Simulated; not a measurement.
# Os4Sr2Bi8, r2SCAN +U: a self-consistent calculation at fixed positions

Program: an electronic-structure code (development build), plane waves with its own PAW datasets. The cell is a known structure type with other elements put in, then strained and with its atoms displaced. It was generated, and needn't be a real material.

## Input

Lengths are in Å, energies in eV and positions fractional. Keys for the starting density, mixing and convergence are left out.

```yaml
crystal:
  lattice:
    - [8.664402, -0.010794, -0.014107]
    - [-0.010794, 8.713824, 0.034876]
    - [-0.007677, 0.018981, 4.699454]
  atoms:
    - { symbol: Os, position: [0.274629, 0.285213, 0.0329] }
    - { symbol: Os, position: [0.21947, 0.79383, 0.471254] }
    - { symbol: Os, position: [0.716269, 0.731492, 0.959536] }
    - { symbol: Os, position: [0.771676, 0.238276, 0.49527] }
    - { symbol: Sr, position: [0.00317, 0.98502, 0.008626] }
    - { symbol: Sr, position: [0.479776, 0.503725, 0.502188] }
    - { symbol: Bi, position: [0.838349, 0.423253, 0.025231] }
    - { symbol: Bi, position: [0.087083, 0.342041, 0.489292] }
    - { symbol: Bi, position: [0.160543, 0.604787, 0.003629] }
    - { symbol: Bi, position: [0.902089, 0.660316, 0.522665] }
    - { symbol: Bi, position: [0.34263, 0.120856, 0.515443] }
    - { symbol: Bi, position: [0.600006, 0.14523, 0.046622] }
    - { symbol: Bi, position: [0.657485, 0.893361, 0.525175] }
    - { symbol: Bi, position: [0.398071, 0.843219, 0.027889] }
kpoints:
  mp_grid: { grid: [2, 2, 4], shift: [0.0, 0.5, 0.5] }
magnetization:
  spin_polarized: false
scf:
  occupations: { method: fermi_dirac }
  lower_state_search: "off"
hamiltonian:
  pseudopotentials: { kind: paw }
  xc: r2scan
  hubbard:
    projectors: all-electron-ortho-atomic
    sites: [{ species: Os, l: d, u_eff: 3.12 }]
basis:
  ecutwfc: 500
```

## Result

- Free energy: -151969.1447 eV per cell, -10854.9389 eV per atom (its zero depends on the PAW datasets)
- Energy extrapolated to zero smearing: -151968.9982 eV per cell
- Valence electrons: 204
- k-points at the start of the run: 8
- Spin: not polarised

Electrons near each atom are the smooth valence density's integral over a sphere (radii in Å: Os 1.40, Sr 1.40, Bi 1.40). The spheres may overlap, only waves up to 11 Å⁻¹ are summed, and the values aren't ionic charges.

| Atom | Electrons |
|---|---|
| Os 1 | 14.85 |
| Os 2 | 14.87 |
| Os 3 | 14.98 |
| Os 4 | 14.81 |
| Sr 5 | 7.98 |
| Sr 6 | 7.99 |
| Bi 7 | 12.93 |
| Bi 8 | 12.96 |
| Bi 9 | 12.95 |
| Bi 10 | 12.97 |
| Bi 11 | 12.95 |
| Bi 12 | 12.92 |
| Bi 13 | 13.01 |
| Bi 14 | 12.98 |

Eigenvalues of the Hubbard occupation matrices (for one spin):

- Os 1 5d: 0.59 0.72 0.79 0.85 0.89
- Os 2 5d: 0.57 0.74 0.80 0.84 0.88
- Os 3 5d: 0.64 0.73 0.76 0.84 0.88
- Os 4 5d: 0.57 0.69 0.81 0.84 0.89

Long-wave Fourier components of the smooth valence density, as its integral over the cell times exp(-iG·r), in electrons:

| h k l | d, Å | Re | Im |
|---|---|---|---|
| 0 1 0 | 8.714 | -1.05 | 2.58 |
| 1 0 0 | 8.664 | -0.21 | -0.63 |
| 1 -1 0 | 6.152 | -25.5 | -2.05 |
| 1 1 0 | 6.136 | -29.1 | 0.46 |
| 0 0 1 | 4.699 | -0.94 | -5.90 |
| 0 2 0 | 4.357 | -36.6 | 5.77 |
| 2 0 0 | 4.332 | -36.1 | -0.62 |
| 0 1 1 | 4.150 | -12.8 | 3.66 |
| 1 0 -1 | 4.136 | 0.15 | -1.54 |
| 1 0 1 | 4.125 | -13.8 | 0.20 |
| 0 1 -1 | 4.122 | 1.86 | 4.57 |
| 1 -2 0 | 3.896 | -3.06 | -0.90 |
| 1 2 0 | 3.889 | 6.00 | 3.75 |
| 2 -1 0 | 3.883 | -5.48 | -5.26 |

This state isn't known to be the ground state.
